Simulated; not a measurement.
# Se16Hg4In8S, a composed functional: a self-consistent calculation at fixed positions

Program: an electronic-structure code (development build), plane waves with its own PAW datasets. The cell is a crystal's, with a point defect. It was generated, and needn't be a real material.

## Input

Lengths are in Å, energies in eV and positions fractional. Keys for the starting density, mixing and convergence are left out.

```yaml
crystal:
  lattice:
    - [-2.912982, 2.756086, 5.94313]
    - [8.75913, 2.595404, 6.031478]
    - [2.7523, 8.707389, -6.236124]
  atoms:
    - { symbol: Se, position: [0.095923, 0.211165, 0.058411] }
    - { symbol: Se, position: [0.628633, 0.668829, 0.045827] }
    - { symbol: Se, position: [0.571203, 0.220646, 0.528011] }
    - { symbol: Se, position: [0.120992, 0.706129, 0.528048] }
    - { symbol: Se, position: [0.120424, 0.054218, 0.461613] }
    - { symbol: Se, position: [0.612495, 0.571028, 0.421836] }
    - { symbol: Se, position: [0.611929, 0.029751, 0.921337] }
    - { symbol: Se, position: [0.089752, 0.55887, 0.92441] }
    - { symbol: Se, position: [0.634121, 0.445783, 0.821453] }
    - { symbol: Se, position: [0.143572, 0.934004, 0.811882] }
    - { symbol: Se, position: [0.145068, 0.440545, 0.313569] }
    - { symbol: Se, position: [0.657566, 0.911811, 0.307018] }
    - { symbol: Se, position: [0.125416, 0.337809, 0.718813] }
    - { symbol: Se, position: [0.616855, 0.826006, 0.712599] }
    - { symbol: Se, position: [0.615272, 0.313522, 0.231509] }
    - { symbol: Se, position: [0.089619, 0.815983, 0.183318] }
    - { symbol: Hg, position: [0.018882, 0.996221, 0.002088] }
    - { symbol: Hg, position: [0.482081, 0.504996, 0.002617] }
    - { symbol: Hg, position: [0.505568, 0.977707, 0.510301] }
    - { symbol: Hg, position: [0.995892, 0.495843, 0.479639] }
    - { symbol: In, position: [0.959611, 0.1206, 0.617291] }
    - { symbol: In, position: [0.496491, 0.621639, 0.63533] }
    - { symbol: In, position: [0.505156, 0.134835, 0.114704] }
    - { symbol: In, position: [0.000862, 0.628136, 0.132308] }
    - { symbol: In, position: [0.002604, 0.2407, 0.248181] }
    - { symbol: In, position: [0.536696, 0.731767, 0.253647] }
    - { symbol: In, position: [0.490577, 0.262333, 0.743356] }
    - { symbol: In, position: [0.001866, 0.776291, 0.755849] }
    - { symbol: S, position: [0.866814, 0.245685, 0.805299] }
kpoints:
  mp_grid: { grid: [3, 2, 2], shift: [0.0, 0.0, 0.5] }
magnetization:
  spin_polarized: false
scf:
  occupations: { method: methfessel_paxton, width: 0.0369 }
  lower_state_search: "off"
hamiltonian:
  pseudopotentials: { kind: paw }
  xc:
    exchange: { pbe: { weight: 1.0, kappa: 0.466, mu: 0.139 } }
    correlation: pbe
total_charge: 2
basis:
  ecutwfc: 420
```

## Result

- Free energy: -186549.2235 eV per cell, -6432.7318 eV per atom (its zero depends on the PAW datasets)
- Energy extrapolated to zero smearing: -186549.2239 eV per cell
- Valence electrons: 444
- k-points at the start of the run: 6
- Spin: not polarised

Electrons near each atom are the smooth valence density's integral over a sphere (radii in Å: Se 1.40, Hg 1.40, In 1.40, S 1.32). The spheres may overlap, only waves up to 11 Å⁻¹ are summed, and the values aren't ionic charges.

| Atom | Electrons |
|---|---|
| Se 1 | 15.03 |
| Se 2 | 15.21 |
| Se 3 | 14.85 |
| Se 4 | 14.85 |
| Se 5 | 15.03 |
| Se 6 | 15.10 |
| Se 7 | 14.79 |
| Se 8 | 14.89 |
| Se 9 | 15.03 |
| Se 10 | 15.18 |
| Se 11 | 15.07 |
| Se 12 | 14.94 |
| Se 13 | 14.85 |
| Se 14 | 14.97 |
| Se 15 | 14.85 |
| Se 16 | 15.04 |
| Hg 17 | 18.63 |
| Hg 18 | 18.74 |
| Hg 19 | 18.56 |
| Hg 20 | 18.66 |
| In 21 | 11.50 |
| In 22 | 11.44 |
| In 23 | 11.33 |
| In 24 | 11.65 |
| In 25 | 11.47 |
| In 26 | 11.64 |
| In 27 | 11.54 |
| In 28 | 11.59 |
| S 29 | 5.14 |

Long-wave Fourier components of the smooth valence density, as its integral over the cell times exp(-iG·r), in electrons:

| h k l | d, Å | Re | Im |
|---|---|---|---|
| 0 1 0 | 10.562 | -6.09 | 3.65 |
| 0 0 1 | 10.551 | 2.24 | 2.76 |
| 0 1 1 | 8.063 | 1.59 | 11.0 |
| 0 1 -1 | 6.982 | -5.22 | -8.78 |
| 1 0 0 | 6.687 | 4.60 | 6.16 |
| 1 0 -1 | 6.579 | 3.82 | 4.75 |
| 1 1 0 | 6.432 | 1.43 | -0.53 |
| 1 1 -1 | 6.032 | 40.6 | -8.44 |
| 0 2 0 | 5.281 | 22.1 | -15.1 |
| 0 0 2 | 5.275 | 18.6 | -8.48 |
| 1 -1 -1 | 5.223 | 30.8 | -18.6 |
| 1 -1 0 | 5.098 | 11.1 | 2.44 |
| 1 1 1 | 5.075 | 26.0 | 25.5 |
| 1 0 1 | 5.026 | 12.7 | -1.82 |

This state isn't known to be the ground state.
